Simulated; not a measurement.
# Se6P2Pd2, HSE06: a self-consistent calculation at fixed positions

Program: an electronic-structure code (development build), plane waves with its own PAW datasets. The cell is a known structure type with other elements put in, then strained and with its atoms displaced. It was generated, and needn't be a real material.

## Input

Lengths are in Å, energies in eV and positions fractional. Keys for the starting density, mixing and convergence are left out.

```yaml
crystal:
  lattice:
    - [6.37022, 0.00108, -0.133327]
    - [-3.106942, 5.652706, 0.136109]
    - [-2.104099, -1.938311, 6.897933]
  atoms:
    - { symbol: Se, position: [0.082561, 0.350403, 0.197992] }
    - { symbol: Se, position: [0.927757, 0.682091, 0.806568] }
    - { symbol: Se, position: [0.28486, 0.247872, 0.748362] }
    - { symbol: Se, position: [0.703302, 0.740834, 0.260593] }
    - { symbol: Se, position: [0.499211, 0.140333, 0.278944] }
    - { symbol: Se, position: [0.488876, 0.867566, 0.723441] }
    - { symbol: P, position: [0.453532, 0.438185, 0.330199] }
    - { symbol: P, position: [0.555162, 0.578706, 0.671194] }
    - { symbol: Pd, position: [0.873121, 0.244485, 0.649799] }
    - { symbol: Pd, position: [0.11089, 0.745436, 0.330123] }
kpoints:
  mp_grid: { grid: [2, 2, 2], shift: [0, 0, 0] }
magnetization:
  spin_polarized: false
scf:
  occupations: { method: gaussian, width: 0.0985 }
hamiltonian:
  pseudopotentials: { kind: paw }
  xc: hse06
basis:
  ecutwfc: 420
```

## Result

The hybrid ran on the mesh above. Its free energy and density were then corrected to a 4×4×3 mesh, by adding the change that a PBE run showed between the two meshes.

- Free energy: -48284.0750 eV per cell, -4828.4075 eV per atom (its zero depends on the PAW datasets)
- Valence electrons: 142
- k-points at the start of the run: 8
- Spin: not polarised

Electrons near each atom are the smooth valence density's integral over a sphere (radii in Å: Se 1.40, P 1.39, Pd 1.40). The spheres may overlap, only waves up to 11 Å⁻¹ are summed, and the values aren't ionic charges.

| Atom | Electrons |
|---|---|
| Se 1 | 15.21 |
| Se 2 | 15.18 |
| Se 3 | 14.98 |
| Se 4 | 15.20 |
| Se 5 | 15.08 |
| Se 6 | 15.03 |
| P 7 | 5.59 |
| P 8 | 5.30 |
| Pd 9 | 17.03 |
| Pd 10 | 17.12 |

Long-wave Fourier components of the smooth valence density, as its integral over the cell times exp(-iG·r), in electrons:

| h k l | d, Å | Re | Im |
|---|---|---|---|
| 0 0 1 | 6.876 | -17.8 | -1.17 |
| 0 1 0 | 5.459 | -2.74 | 1.32 |
| 1 -1 0 | 5.458 | -6.90 | -1.42 |
| 1 0 -1 | 5.192 | 8.36 | -2.11 |
| 1 0 0 | 5.155 | 5.95 | -0.76 |
| 0 1 -1 | 4.948 | -12.8 | -3.06 |
| 1 -1 -1 | 4.618 | 16.6 | -2.15 |
| 1 -1 1 | 3.999 | 2.77 | -0.32 |
| 0 1 1 | 3.819 | 2.37 | 5.85 |
| 1 0 -2 | 3.561 | -1.93 | 3.73 |
| 1 0 1 | 3.525 | 0.27 | -2.32 |
| 0 0 2 | 3.438 | -76.4 | 0.84 |
| 0 1 -2 | 3.325 | 26.8 | -3.32 |
| 1 1 -1 | 3.254 | -31.1 | -0.29 |

This state isn't known to be the ground state.
